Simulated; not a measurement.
# BiKO6Li6, PBE: a self-consistent calculation at fixed positions

Program: an electronic-structure code (development build), plane waves with its own PAW datasets. The cell is strained, with displaced atoms. It was generated, and needn't be a real material.

## Input

Lengths are in Å, energies in eV and positions fractional. Keys for the starting density, mixing and convergence are left out.

```yaml
crystal:
  lattice:
    - [4.282412, 2.361478, 2.522168]
    - [-4.259565, 2.400515, 2.443617]
    - [0.045231, -4.849447, 2.570279]
  atoms:
    - { symbol: Bi, position: [0.984648, 0.993727, 0.986075] }
    - { symbol: K, position: [0.497711, 0.477564, 0.525823] }
    - { symbol: O, position: [0.250955, 0.9118, 0.288399] }
    - { symbol: O, position: [0.282935, 0.251023, 0.918805] }
    - { symbol: O, position: [0.912808, 0.275765, 0.249208] }
    - { symbol: O, position: [0.717049, 0.082211, 0.747318] }
    - { symbol: O, position: [0.086884, 0.731972, 0.742425] }
    - { symbol: O, position: [0.707968, 0.70369, 0.070815] }
    - { symbol: Li, position: [0.645223, 0.34116, 0.994208] }
    - { symbol: Li, position: [0.994159, 0.681021, 0.346196] }
    - { symbol: Li, position: [0.335739, 0.014037, 0.624505] }
    - { symbol: Li, position: [0.351996, 0.659511, 0.010538] }
    - { symbol: Li, position: [0.042384, 0.368816, 0.690884] }
    - { symbol: Li, position: [0.660293, 0.004205, 0.366135] }
kpoints:
  mp_grid: { grid: [4, 4, 4], shift: [0.5, 0.0, 0.5] }
magnetization:
  spin_polarized: false
scf:
  occupations: { method: fermi_dirac }
  lower_state_search: "off"
hamiltonian:
  pseudopotentials: { kind: paw }
  xc: pbe
basis:
  ecutwfc: 420
```

## Result

- Free energy: -18574.4845 eV per cell, -1326.7489 eV per atom (its zero depends on the PAW datasets)
- Energy extrapolated to zero smearing: -18574.4845 eV per cell
- Valence electrons: 78
- k-points at the start of the run: 32
- Spin: not polarised

Electrons near each atom are the smooth valence density's integral over a sphere (radii in Å: Bi 1.40, K 1.40, O 0.95, Li 1.40). The spheres may overlap, only waves up to 11 Å⁻¹ are summed, and the values aren't ionic charges.

| Atom | Electrons |
|---|---|
| Bi 1 | 13.36 |
| K 2 | 7.86 |
| O 3 | 5.69 |
| O 4 | 5.72 |
| O 5 | 5.67 |
| O 6 | 5.72 |
| O 7 | 5.72 |
| O 8 | 5.69 |
| Li 9 | 4.00 |
| Li 10 | 3.73 |
| Li 11 | 3.95 |
| Li 12 | 3.48 |
| Li 13 | 3.39 |
| Li 14 | 3.20 |

Long-wave Fourier components of the smooth valence density, as the integral over the cell of the density times exp(-iG·r), in electrons:

| h k l | d, Å | Re | Im |
|---|---|---|---|
| 0 0 1 | 5.278 | 12.2 | 2.68 |
| 1 0 0 | 5.261 | 9.53 | 0.19 |
| 0 1 0 | 5.201 | 10.6 | -0.41 |
| 1 -1 0 | 4.270 | 8.45 | -2.46 |
| 0 1 -1 | 4.213 | 6.30 | -0.35 |
| 1 0 -1 | 4.181 | 7.89 | 3.69 |
| 1 0 1 | 3.393 | 11.7 | 1.65 |
| 1 -1 1 | 3.352 | 13.3 | 3.28 |
| 0 1 1 | 3.345 | 10.5 | 0.17 |
| 1 1 0 | 3.309 | 12.0 | 1.65 |
| 1 -1 -1 | 3.289 | 13.3 | 0.52 |
| 1 1 -1 | 3.229 | 15.4 | -0.30 |
| 0 0 2 | 2.639 | 0.86 | 1.79 |
| 2 0 0 | 2.631 | 0.19 | -1.45 |

This state isn't known to be the ground state.
